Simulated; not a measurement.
# O6Nd2Cs4, PBE: a self-consistent calculation at fixed positions

Program: an electronic-structure code (development build), plane waves with its own PAW datasets. The cell is a known structure type with other elements put in, then strained and with its atoms displaced. It was generated, and needn't be a real material.

## Input

Lengths are in Å, energies in eV and positions fractional. Keys for the starting density, mixing and convergence are left out.

```yaml
crystal:
  lattice:
    - [5.882917, 3.945288, 0.029308]
    - [5.850509, -3.897149, 0.055203]
    - [-0.047354, 0.021552, -6.643809]
  atoms:
    - { symbol: O, position: [0.104379, 0.135382, 0.00425] }
    - { symbol: O, position: [0.889585, 0.878352, 0.485821] }
    - { symbol: O, position: [0.891245, 0.860505, 0.975144] }
    - { symbol: O, position: [0.118888, 0.118186, 0.514662] }
    - { symbol: Nd, position: [0.080198, 0.893724, 0.731469] }
    - { symbol: Nd, position: [0.913417, 0.088357, 0.243549] }
    - { symbol: Cs, position: [0.47748, 0.199092, 0.74993] }
    - { symbol: Cs, position: [0.539104, 0.791047, 0.259395] }
    - { symbol: Cs, position: [0.829652, 0.491709, 0.755412] }
    - { symbol: Cs, position: [0.175701, 0.469014, 0.255724] }
    - { symbol: O, position: [0.350521, 0.650235, 0.829094] }
    - { symbol: O, position: [0.657135, 0.368548, 0.303713] }
kpoints:
  mp_grid: { grid: [3, 3, 3], shift: [0.5, 0.0, 0.5] }
magnetization:
  spin_polarized: false
scf:
  occupations: { method: gaussian, width: 0.2489 }
  lower_state_search: "off"
hamiltonian:
  pseudopotentials: { kind: paw }
  xc: pbe
total_charge: 1
basis:
  ecutwfc: 420
```

## Result

- Free energy: -40764.3498 eV per cell, -3397.0291 eV per atom (its zero depends on the PAW datasets)
- Energy extrapolated to zero smearing: -40763.9751 eV per cell
- Valence electrons: 99
- k-points at the start of the run: 14
- Spin: not polarised

Electrons near each atom are the smooth valence density's integral over a sphere (radii in Å: O 0.95, Nd 1.40, Cs 1.40). The spheres may overlap, only waves up to 11 Å⁻¹ are summed, and the values aren't ionic charges.

| Atom | Electrons |
|---|---|
| O 1 | 5.52 |
| O 2 | 5.60 |
| O 3 | 5.54 |
| O 4 | 5.54 |
| Nd 5 | 11.79 |
| Nd 6 | 11.68 |
| Cs 7 | 6.67 |
| Cs 8 | 6.68 |
| Cs 9 | 6.68 |
| Cs 10 | 6.67 |
| O 11 | 5.49 |
| O 12 | 5.51 |

Long-wave Fourier components of the smooth valence density, as its integral over the cell times exp(-iG·r), in electrons:

| h k l | d, Å | Re | Im |
|---|---|---|---|
| 0 0 1 | 6.643 | -0.42 | 0.34 |
| 1 0 0 | 6.545 | 23.9 | 1.05 |
| 0 1 0 | 6.495 | 17.6 | 0.11 |
| 1 1 0 | 5.866 | 22.0 | 0.01 |
| 0 1 -1 | 4.676 | 7.43 | 1.61 |
| 1 0 -1 | 4.668 | -10.9 | -3.17 |
| 1 0 1 | 4.657 | 9.89 | -1.68 |
| 0 1 1 | 4.613 | -11.1 | 3.09 |
| 1 1 -1 | 4.429 | 2.54 | -0.62 |
| 1 1 1 | 4.366 | -3.15 | 0.69 |
| 1 -1 0 | 3.921 | 20.7 | -0.18 |
| 2 1 0 | 3.511 | 6.13 | 1.90 |
| 1 2 0 | 3.488 | 1.45 | 3.31 |
| 1 -1 1 | 3.387 | 18.5 | 3.19 |

This state isn't known to be the ground state.
